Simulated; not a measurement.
# RePb6K2, a composed functional: a self-consistent calculation at fixed positions

Program: an electronic-structure code (development build), plane waves with its own PAW datasets. The cell is a known structure type with other elements put in, at an estimated volume. It was generated, and needn't be a real material.

## Input

Lengths are in Å, energies in eV and positions fractional. Keys for the starting density, mixing and convergence are left out.

```yaml
crystal:
  lattice:
    - [3.599121, 6.233858, 0.0]
    - [-3.599121, 6.233858, 0.0]
    - [0.0, 0.0, 5.609052]
  atoms:
    - { symbol: Re, position: [0.0, 0.0, 0.0] }
    - { symbol: Pb, position: [0.3254, 0.8373, 0.2299] }
    - { symbol: Pb, position: [0.8373, 0.3254, 0.2299] }
    - { symbol: Pb, position: [0.8373, 0.8373, 0.2299] }
    - { symbol: Pb, position: [0.1627, 0.1627, 0.7701] }
    - { symbol: Pb, position: [0.1627, 0.6746, 0.7701] }
    - { symbol: Pb, position: [0.6746, 0.1627, 0.7701] }
    - { symbol: K, position: [0.3333, 0.3334, 0.2955] }
    - { symbol: K, position: [0.6667, 0.6666, 0.7045] }
kpoints:
  mp_grid: { grid: [2, 2, 2], shift: [0, 0, 0] }
magnetization:
  spin_polarized: false
scf:
  occupations: { method: fermi_dirac }
hamiltonian:
  pseudopotentials: { kind: paw }
  xc: { exchange: pbesol, correlation: pbesol, exx: { coeff: 0.323 } }
basis:
  ecutwfc: 420
```

## Result

The hybrid ran on the mesh above. Its free energy and density were then corrected to a 3×3×3 mesh, by adding the change that a PBEsol run showed between the two meshes.

- Free energy: -84686.5499 eV per cell, -9409.6167 eV per atom (its zero depends on the PAW datasets)
- Valence electrons: 117
- k-points at the start of the run: 6
- Spin: not polarised

Electrons near each atom are the smooth valence density's integral over a sphere (radii in Å: Re 1.40, Pb 1.40, K 1.40). The spheres may overlap, only waves up to 11 Å⁻¹ are summed, and the values aren't ionic charges.

| Atom | Electrons |
|---|---|
| Re 1 | 14.82 |
| Pb 2 | 12.23 |
| Pb 3 | 12.25 |
| Pb 4 | 12.23 |
| Pb 5 | 12.23 |
| Pb 6 | 12.25 |
| Pb 7 | 12.23 |
| K 8 | 7.89 |
| K 9 | 7.89 |

Long-wave Fourier components of the smooth valence density, as its integral over the cell times exp(-iG·r), in electrons:

| h k l | d, Å | Re | Im |
|---|---|---|---|
| 0 1 0 | 6.234 | 19.3 | 0.00 |
| 1 0 0 | 6.234 | 19.3 | 0.00 |
| 1 1 0 | 6.234 | 19.3 | 0.00 |
| 0 0 1 | 5.609 | 16.9 | 0.00 |
| 0 1 1 | 4.170 | 19.8 | 0.00 |
| 0 1 -1 | 4.170 | 8.73 | 0.00 |
| 1 0 1 | 4.170 | 19.8 | 0.00 |
| 1 0 -1 | 4.170 | 8.72 | 0.00 |
| 1 1 1 | 4.170 | 8.72 | 0.00 |
| 1 1 -1 | 4.170 | 19.8 | 0.00 |
| 1 2 0 | 3.599 | 4.00 | 0.00 |
| 1 -1 0 | 3.599 | 4.00 | 0.00 |
| 2 1 0 | 3.599 | 4.07 | 0.00 |
| 0 2 0 | 3.117 | -19.7 | 0.00 |

This state isn't known to be the ground state.
